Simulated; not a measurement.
# Au3Y, a composed functional: a self-consistent calculation at fixed positions

Program: an electronic-structure code (development build), plane waves with its own PAW datasets. The cell is a known structure type with other elements put in, at an estimated volume. It was generated, and needn't be a real material.

## Input

Lengths are in Å, energies in eV and positions fractional. Keys for the starting density, mixing and convergence are left out.

```yaml
crystal:
  lattice:
    - [4.428767, 0.0, 0.0]
    - [0.0, 4.428767, 0.0]
    - [0.0, 0.0, 4.428767]
  atoms:
    - { symbol: Au, position: [0.0, 0.5, 0.5] }
    - { symbol: Au, position: [0.5, 0.0, 0.5] }
    - { symbol: Au, position: [0.5, 0.5, 0.0] }
    - { symbol: "Y", position: [0.0, 0.0, 0.0] }
kpoints:
  mp_grid: { grid: [4, 4, 4], shift: [0.0, 0.0, 0.0] }
magnetization:
  spin_polarized: false
scf:
  occupations: { method: fermi_dirac, width: 0.0108 }
  lower_state_search: "off"
hamiltonian:
  pseudopotentials: { kind: paw }
  xc: { exchange: r2scan, correlation: pbesol }
basis:
  ecutwfc: 500
```

## Result

- Free energy: -43401.1454 eV per cell, -10850.2863 eV per atom (its zero depends on the PAW datasets)
- Energy extrapolated to zero smearing: -43401.1440 eV per cell
- Valence electrons: 68
- k-points at the start of the run: 10
- Spin: not polarised

Electrons near each atom are the smooth valence density's integral over a sphere (radii in Å: Au 1.40, Y 1.40). The spheres may overlap, only waves up to 11 Å⁻¹ are summed, and the values aren't ionic charges.

| Atom | Electrons |
|---|---|
| Au 1 | 17.83 |
| Au 2 | 17.83 |
| Au 3 | 17.83 |
| Y 4 | 8.73 |

Long-wave Fourier components of the smooth valence density, as the integral over the cell of the density times exp(-iG·r), in electrons:

| h k l | d, Å | Re | Im |
|---|---|---|---|
| 0 0 1 | 4.429 | -7.83 | 0.00 |
| 0 1 0 | 4.429 | -7.83 | 0.00 |
| 1 0 0 | 4.429 | -7.83 | 0.00 |
| 0 1 1 | 3.132 | -6.76 | 0.00 |
| 0 1 -1 | 3.132 | -6.76 | 0.00 |
| 1 0 1 | 3.132 | -6.76 | 0.00 |
| 1 0 -1 | 3.132 | -6.76 | 0.00 |
| 1 1 0 | 3.132 | -6.76 | 0.00 |
| 1 -1 0 | 3.132 | -6.76 | 0.00 |
| 1 1 1 | 2.557 | 34.2 | 0.00 |
| 1 1 -1 | 2.557 | 34.2 | 0.00 |
| 1 -1 1 | 2.557 | 34.2 | 0.00 |
| 1 -1 -1 | 2.557 | 34.2 | 0.00 |
| 0 0 2 | 2.214 | 28.3 | 0.00 |

This state isn't known to be the ground state.
